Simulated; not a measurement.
# Sr6Sn2N6, PBE: a self-consistent calculation at fixed positions

Program: an electronic-structure code (development build), plane waves with its own PAW datasets. The cell is a known structure type with other elements put in, then strained and with its atoms displaced. It was generated, and needn't be a real material.

## Input

Lengths are in Å, energies in eV and positions fractional. Keys for the starting density, mixing and convergence are left out.

```yaml
crystal:
  lattice:
    - [7.695098, -0.018287, 0.01214]
    - [-3.863386, 6.68391, -0.000734]
    - [0.00866, 0.004395, 5.486404]
  atoms:
    - { symbol: Sr, position: [0.35364, 0.285233, 0.252743] }
    - { symbol: Sr, position: [0.072193, 0.357935, 0.749774] }
    - { symbol: Sr, position: [0.719368, 0.079861, 0.247259] }
    - { symbol: Sr, position: [0.646454, 0.721673, 0.750867] }
    - { symbol: Sr, position: [0.924429, 0.638358, 0.24129] }
    - { symbol: Sr, position: [0.291481, 0.92845, 0.751313] }
    - { symbol: Sn, position: [0.335367, 0.669951, 0.251448] }
    - { symbol: Sn, position: [0.669391, 0.336455, 0.752653] }
    - { symbol: "N", position: [0.089088, 0.401187, 0.254828] }
    - { symbol: "N", position: [0.690195, 0.093848, 0.752371] }
    - { symbol: "N", position: [0.607389, 0.696051, 0.254824] }
    - { symbol: "N", position: [0.90635, 0.595439, 0.746099] }
    - { symbol: "N", position: [0.305964, 0.905649, 0.25345] }
    - { symbol: "N", position: [0.400419, 0.309493, 0.753782] }
kpoints:
  mp_grid: { grid: [3, 3, 4], shift: [0.0, 0.0, 0.0] }
magnetization:
  spin_polarized: false
scf:
  occupations: { method: gaussian, width: 0.2796 }
  lower_state_search: "off"
hamiltonian:
  pseudopotentials: { kind: paw }
  xc: pbe
basis:
  ecutwfc: 420
```

## Result

- Free energy: -35622.4777 eV per cell, -2544.4627 eV per atom (its zero depends on the PAW datasets)
- Energy extrapolated to zero smearing: -35622.3629 eV per cell
- Valence electrons: 118
- k-points at the start of the run: 19
- Spin: not polarised

Electrons near each atom are the smooth valence density's integral over a sphere (radii in Å: Sr 1.40, Sn 1.40, N 1.02). The spheres may overlap, only waves up to 11 Å⁻¹ are summed, and the values aren't ionic charges.

| Atom | Electrons |
|---|---|
| Sr 1 | 8.12 |
| Sr 2 | 8.13 |
| Sr 3 | 8.13 |
| Sr 4 | 8.12 |
| Sr 5 | 8.13 |
| Sr 6 | 8.13 |
| Sn 7 | 13.00 |
| Sn 8 | 13.11 |
| N 9 | 4.79 |
| N 10 | 4.81 |
| N 11 | 4.77 |
| N 12 | 4.84 |
| N 13 | 4.81 |
| N 14 | 4.78 |

Long-wave Fourier components of the smooth valence density, as its integral over the cell times exp(-iG·r), in electrons:

| h k l | d, Å | Re | Im |
|---|---|---|---|
| 1 -1 0 | 6.681 | -15.3 | 0.20 |
| 0 1 0 | 6.675 | -14.7 | -0.19 |
| 1 0 0 | 6.653 | -14.2 | 0.72 |
| 0 0 1 | 5.486 | 0.28 | 0.02 |
| 1 -1 1 | 4.244 | 16.8 | -0.69 |
| 0 1 1 | 4.242 | 17.2 | -0.14 |
| 1 0 1 | 4.240 | -17.1 | 0.19 |
| 1 -1 -1 | 4.236 | -17.2 | -0.37 |
| 0 1 -1 | 4.235 | -17.0 | -0.13 |
| 1 0 -1 | 4.226 | 17.3 | 0.98 |
| 1 -2 0 | 3.860 | -4.71 | 0.46 |
| 2 -1 0 | 3.848 | -4.67 | 0.15 |
| 1 1 0 | 3.844 | -5.61 | -1.00 |
| 2 -2 0 | 3.340 | -13.2 | 0.19 |

This state isn't known to be the ground state.
